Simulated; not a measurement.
# Br8Pr4, a composed functional: a self-consistent calculation at fixed positions

Program: an electronic-structure code (development build), plane waves with its own PAW datasets. The cell is a known structure type with other elements put in, at an estimated volume. It was generated, and needn't be a real material.

## Input

Lengths are in Å, energies in eV and positions fractional. Keys for the starting density, mixing and convergence are left out.

```yaml
crystal:
  lattice:
    - [0.0, 5.716914, 5.716914]
    - [5.716914, 0.0, 5.716914]
    - [5.716914, 5.716914, 0.0]
  atoms:
    - { symbol: Br, position: [0.62596, 0.62596, 0.62596] }
    - { symbol: Br, position: [0.12212, 0.62596, 0.62596] }
    - { symbol: Br, position: [0.62596, 0.62596, 0.12212] }
    - { symbol: Br, position: [0.62596, 0.12212, 0.62596] }
    - { symbol: Pr, position: [0.36083, 0.36083, 0.36083] }
    - { symbol: Pr, position: [0.91751, 0.36083, 0.36083] }
    - { symbol: Pr, position: [0.36083, 0.36083, 0.91751] }
    - { symbol: Pr, position: [0.36083, 0.91751, 0.36083] }
    - { symbol: Br, position: [0.11142, 0.11142, 0.11142] }
    - { symbol: Br, position: [0.66574, 0.11142, 0.11142] }
    - { symbol: Br, position: [0.11142, 0.11142, 0.66574] }
    - { symbol: Br, position: [0.11142, 0.66574, 0.11142] }
kpoints:
  mp_grid: { grid: [3, 3, 3], shift: [0.0, 0.0, 0.0] }
magnetization:
  spin_polarized: false
scf:
  occupations: { method: fermi_dirac }
  lower_state_search: "off"
hamiltonian:
  pseudopotentials: { kind: paw }
  xc: { exchange: slater, correlation: none }
basis:
  ecutwfc: 420
```

## Result

- Free energy: -47257.4879 eV per cell, -3938.1240 eV per atom (its zero depends on the PAW datasets)
- Energy extrapolated to zero smearing: -47256.4416 eV per cell
- Valence electrons: 108
- k-points at the start of the run: 4
- Spin: not polarised

Electrons near each atom are the smooth valence density's integral over a sphere (radii in Å: Br 1.40, Pr 1.40). The spheres may overlap, only waves up to 11 Å⁻¹ are summed, and the values aren't ionic charges.

| Atom | Electrons |
|---|---|
| Br 1 | 6.03 |
| Br 2 | 6.03 |
| Br 3 | 6.03 |
| Br 4 | 6.03 |
| Pr 5 | 10.45 |
| Pr 6 | 10.45 |
| Pr 7 | 10.45 |
| Pr 8 | 10.45 |
| Br 9 | 6.10 |
| Br 10 | 6.10 |
| Br 11 | 6.10 |
| Br 12 | 6.10 |

Long-wave Fourier components of the smooth valence density, as its integral over the cell times exp(-iG·r), in electrons:

| h k l | d, Å | Re | Im |
|---|---|---|---|
| 0 0 1 | 6.601 | -8.74 | -16.9 |
| 0 1 0 | 6.601 | -8.74 | -16.9 |
| 1 0 0 | 6.601 | -8.74 | -16.9 |
| 1 1 1 | 6.601 | -8.74 | 16.9 |
| 0 1 1 | 5.717 | -3.79 | 0.00 |
| 1 0 1 | 5.717 | -3.79 | 0.00 |
| 1 1 0 | 5.717 | -3.79 | 0.00 |
| 0 1 -1 | 4.043 | 1.70 | 0.00 |
| 1 0 -1 | 4.043 | 1.70 | 0.00 |
| 1 1 2 | 4.043 | 1.70 | 0.00 |
| 1 2 1 | 4.043 | 1.70 | 0.00 |
| 1 -1 0 | 4.043 | 1.70 | 0.00 |
| 2 1 1 | 4.043 | 1.70 | 0.00 |
| 0 1 2 | 3.447 | 10.3 | -7.64 |

This state isn't known to be the ground state.
